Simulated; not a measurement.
# NiSn2, r2SCAN: a self-consistent calculation at fixed positions

Program: an electronic-structure code (development build), plane waves with its own PAW datasets. The cell is a known structure type with other elements put in, then strained and with its atoms displaced. It was generated, and needn't be a real material.

## Input

Lengths are in Å, energies in eV and positions fractional. Keys for the starting density, mixing and convergence are left out.

```yaml
crystal:
  lattice:
    - [3.445308, 0.002076, -0.000266]
    - [-1.720856, 2.983236, -0.002346]
    - [-0.000439, -0.004722, 5.684]
  atoms:
    - { symbol: Ni, position: [0.989362, 0.051123, 0.950105] }
    - { symbol: Sn, position: [0.261653, 0.659161, 0.31068] }
    - { symbol: Sn, position: [0.582676, 0.217574, 0.700527] }
kpoints:
  mp_grid: { grid: [6, 6, 3], shift: [0.0, 0.0, 0.5] }
magnetization:
  spin_polarized: false
scf:
  occupations: { method: fermi_dirac, width: 0.0148 }
  lower_state_search: "off"
hamiltonian:
  pseudopotentials: { kind: paw }
  xc: r2scan
basis:
  ecutwfc: 500
```

## Result

- Free energy: -17921.3479 eV per cell, -5973.7826 eV per atom (its zero depends on the PAW datasets)
- Energy extrapolated to zero smearing: -17921.3475 eV per cell
- Valence electrons: 46
- k-points at the start of the run: 56
- Spin: not polarised

Electrons near each atom are the smooth valence density's integral over a sphere (radii in Å: Ni 1.38, Sn 1.40). The spheres may overlap, only waves up to 11 Å⁻¹ are summed, and the values aren't ionic charges.

| Atom | Electrons |
|---|---|
| Ni 1 | 17.84 |
| Sn 2 | 12.25 |
| Sn 3 | 12.55 |

Long-wave Fourier components of the smooth valence density, as its integral over the cell times exp(-iG·r), in electrons:

| h k l | d, Å | Re | Im |
|---|---|---|---|
| 0 0 1 | 5.684 | 7.80 | 5.41 |
| 1 0 0 | 2.985 | 5.98 | -3.17 |
| 0 1 0 | 2.984 | 10.2 | -5.49 |
| 1 -1 0 | 2.982 | 0.77 | 3.97 |
| 0 0 2 | 2.842 | -1.16 | 8.71 |
| 1 0 -1 | 2.644 | 24.6 | 3.92 |
| 0 1 -1 | 2.644 | -1.17 | -12.8 |
| 1 0 1 | 2.642 | 3.87 | 0.87 |
| 1 -1 1 | 2.642 | 22.5 | 9.12 |
| 0 1 1 | 2.640 | 26.1 | 4.84 |
| 1 -1 -1 | 2.640 | 7.19 | 0.17 |
| 0 1 -2 | 2.060 | 13.7 | -5.06 |
| 1 0 -2 | 2.059 | 7.80 | -6.49 |
| 1 -1 2 | 2.058 | 6.95 | 9.15 |

This state isn't known to be the ground state.
